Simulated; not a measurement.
# PdSbYb, PBE +U: a self-consistent calculation at fixed positions

Program: an electronic-structure code (development build), plane waves with its own PAW datasets. The cell is strained, with displaced atoms. It was generated, and needn't be a real material.

## Input

Lengths are in Å, energies in eV and positions fractional. Keys for the starting density, mixing and convergence are left out.

```yaml
crystal:
  lattice:
    - [-0.010018, 3.256203, 3.16011]
    - [3.212236, 0.002719, 3.147373]
    - [3.176021, 3.207251, 0.038934]
  atoms:
    - { symbol: Pd, position: [0.020181, 0.97729, 0.960297] }
    - { symbol: Sb, position: [0.5565, 0.531395, 0.500082] }
    - { symbol: Yb, position: [0.229835, 0.225308, 0.242787] }
kpoints:
  mp_grid: { grid: [5, 5, 5], shift: [0.5, 0.0, 0.5] }
magnetization:
  spin_polarized: true
scf:
  occupations: { method: fermi_dirac }
hamiltonian:
  pseudopotentials: { kind: paw }
  xc: pbe
  hubbard:
    projectors: all-electron-ortho-atomic
    sites:
      - { species: Pd, l: d, u_eff: 1.15 }
      - { species: Yb, l: f, u_eff: 3.9 }
basis:
  ecutwfc: 420
```

## Result

- Free energy: -27250.7405 eV per cell, -9083.5802 eV per atom (its zero depends on the PAW datasets)
- Energy extrapolated to zero smearing: -27250.7041 eV per cell
- Valence electrons: 57
- k-points at the start of the run: 63
- Spin: collinear, with every site's spin moment under 0.01 μB

Electrons near each atom are the smooth valence density's integral over a sphere (radii in Å: Pd 1.40, Sb 1.40, Yb 1.40). The spheres may overlap, only waves up to 11 Å⁻¹ are summed, and the values aren't ionic charges.

| Atom | Electrons |
|---|---|
| Pd 1 | 17.39 |
| Sb 2 | 13.40 |
| Yb 3 | 22.61 |

Long-wave Fourier components of the smooth valence density, as its integral over the cell times exp(-iG·r), in electrons:

| h k l | d, Å | Re | Im |
|---|---|---|---|
| 1 0 0 | 3.707 | 5.95 | -16.3 |
| 1 1 1 | 3.693 | -1.79 | 26.4 |
| 0 1 0 | 3.688 | 5.97 | -14.2 |
| 0 0 1 | 3.633 | 3.46 | -14.9 |
| 1 0 1 | 3.230 | 4.10 | -4.71 |
| 0 1 1 | 3.199 | 3.68 | -0.53 |
| 1 1 0 | 3.134 | 3.64 | -9.35 |
| 1 -1 0 | 2.289 | 28.8 | -3.83 |
| 2 1 1 | 2.268 | 25.1 | 1.82 |
| 1 1 2 | 2.256 | 25.9 | 5.68 |
| 1 2 1 | 2.248 | 24.8 | 5.12 |
| 0 1 -1 | 2.231 | 28.2 | -0.75 |
| 1 0 -1 | 2.229 | 27.4 | -4.39 |
| 2 0 1 | 1.956 | -0.54 | 14.7 |

This state isn't known to be the ground state.
